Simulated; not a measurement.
# Ag2Te4Ga2, r2SCAN: a self-consistent calculation at fixed positions

Program: an electronic-structure code (development build), plane waves with its own PAW datasets. The cell is a known structure type with other elements put in, at an estimated volume. It was generated, and needn't be a real material.

## Input

Lengths are in Å, energies in eV and positions fractional. Keys for the starting density, mixing and convergence are left out.

```yaml
crystal:
  lattice:
    - [0.0, 6.0814, 0.0]
    - [6.0814, 0.0, 0.0]
    - [3.0407, 3.0407, -6.041831]
  atoms:
    - { symbol: Ag, position: [0.0, 0.0, 0.0] }
    - { symbol: Ag, position: [0.75, 0.25, 0.5] }
    - { symbol: Te, position: [0.375, 0.375, 0.75] }
    - { symbol: Te, position: [0.625, 0.125, 0.25] }
    - { symbol: Te, position: [0.875, 0.875, 0.75] }
    - { symbol: Te, position: [0.125, 0.625, 0.25] }
    - { symbol: Ga, position: [0.5, 0.5, 0.0] }
    - { symbol: Ga, position: [0.25, 0.75, 0.5] }
kpoints:
  mp_grid: { grid: [4, 4, 3], shift: [0.5, 0.5, 0.0] }
magnetization:
  spin_polarized: false
scf:
  occupations: { method: gaussian, width: 0.1763 }
  lower_state_search: "off"
hamiltonian:
  pseudopotentials: { kind: paw }
  xc: r2scan
basis:
  ecutwfc: 500
```

## Result

- Free energy: -50769.8678 eV per cell, -6346.2335 eV per atom (its zero depends on the PAW datasets)
- Energy extrapolated to zero smearing: -50769.8678 eV per cell
- Valence electrons: 128
- k-points at the start of the run: 16
- Spin: not polarised

Electrons near each atom are the smooth valence density's integral over a sphere (radii in Å: Ag 1.40, Te 1.40, Ga 1.40). The spheres may overlap, only waves up to 11 Å⁻¹ are summed, and the values aren't ionic charges.

| Atom | Electrons |
|---|---|
| Ag 1 | 18.29 |
| Ag 2 | 18.29 |
| Te 3 | 14.28 |
| Te 4 | 14.28 |
| Te 5 | 14.28 |
| Te 6 | 14.28 |
| Ga 7 | 12.02 |
| Ga 8 | 12.02 |

Long-wave Fourier components of the smooth valence density, as its integral over the cell times exp(-iG·r), in electrons:

| h k l | d, Å | Re | Im |
|---|---|---|---|
| 0 1 0 | 5.432 | 5.28 | -5.27 |
| 0 1 1 | 5.432 | 5.28 | 5.27 |
| 1 0 0 | 5.432 | 5.27 | 5.28 |
| 1 0 1 | 5.432 | 5.27 | -5.28 |
| 1 1 0 | 3.503 | 47.4 | 42.5 |
| 1 1 2 | 3.503 | 47.4 | -42.5 |
| 1 -1 1 | 3.503 | 47.4 | 42.5 |
| 1 -1 -1 | 3.503 | 47.4 | -42.5 |
| 0 1 2 | 3.358 | 4.12 | -4.12 |
| 0 1 -1 | 3.358 | 4.12 | 4.12 |
| 1 0 2 | 3.358 | 4.12 | 4.12 |
| 1 0 -1 | 3.358 | 4.12 | -4.12 |
| 0 2 1 | 3.041 | 5.73 | 0.00 |
| 2 0 1 | 3.041 | 5.73 | 0.00 |

This state isn't known to be the ground state.
